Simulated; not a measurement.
# SbRhMn, r2SCAN: a self-consistent calculation at fixed positions

Program: an electronic-structure code (development build), plane waves with its own PAW datasets. The cell matches entry 1538780 of the Crystallography Open Database, at 1.042 times its volume per atom.

## Input

Lengths are in Å, energies in eV and positions fractional. Keys for the starting density, mixing and convergence are left out.

```yaml
crystal:
  lattice:
    - [0.0, 3.11530829, 3.11530829]
    - [3.11530829, 0.0, 3.11530829]
    - [3.11530829, 3.11530829, 0.0]
  atoms:
    - { symbol: Sb, position: [0.0, 0.0, 0.0] }
    - { symbol: Rh, position: [0.25, 0.25, 0.25] }
    - { symbol: Mn, position: [0.5, 0.5, 0.5] }
kpoints:
  mp_grid: { grid: [5, 5, 5], shift: [0.0, 0.0, 0.0] }
magnetization:
  spin_polarized: true
scf:
  occupations: { method: fermi_dirac }
hamiltonian:
  pseudopotentials: { kind: paw }
  xc: r2scan
basis:
  ecutwfc: 500
```

## Result

- Free energy: -16819.7432 eV per cell, -5606.5811 eV per atom (its zero depends on the PAW datasets)
- Energy extrapolated to zero smearing: -16819.7159 eV per cell
- Valence electrons: 47
- k-points at the start of the run: 10
- Spin: collinear
- Total spin moment of the cell: about 3.8 μB

Electrons near each atom are the smooth valence density's integral over a sphere (radii in Å: Sb 1.40, Rh 1.40, Mn 1.40). The spheres may overlap, only waves up to 11 Å⁻¹ are summed, and the values aren't ionic charges. The spin moments are the program's own, from other spheres that don't overlap.

| Atom | Electrons | Spin moment, μB |
|---|---|---|
| Sb 1 | 13.17 | -0.11 |
| Rh 2 | 16.42 | -0.15 |
| Mn 3 | 14.02 | 4.06 |

Long-wave Fourier components of the smooth valence density, as its integral over the cell times exp(-iG·r), in electrons:

| h k l | d, Å | Re | Im |
|---|---|---|---|
| 0 0 1 | 3.597 | -1.24 | -12.3 |
| 0 1 0 | 3.597 | -1.24 | -12.3 |
| 1 0 0 | 3.597 | -1.24 | -12.3 |
| 1 1 1 | 3.597 | -1.24 | 12.3 |
| 0 1 1 | 3.115 | 8.58 | 0.00 |
| 1 0 1 | 3.115 | 8.58 | 0.00 |
| 1 1 0 | 3.115 | 8.58 | 0.00 |
| 0 1 -1 | 2.203 | 22.4 | 0.00 |
| 1 0 -1 | 2.203 | 22.4 | 0.00 |
| 1 1 2 | 2.203 | 22.4 | 0.00 |
| 1 2 1 | 2.203 | 22.4 | 0.00 |
| 1 -1 0 | 2.203 | 22.4 | 0.00 |
| 2 1 1 | 2.203 | 22.4 | 0.00 |
| 0 1 2 | 1.879 | -1.68 | 5.93 |

This state isn't known to be the ground state.
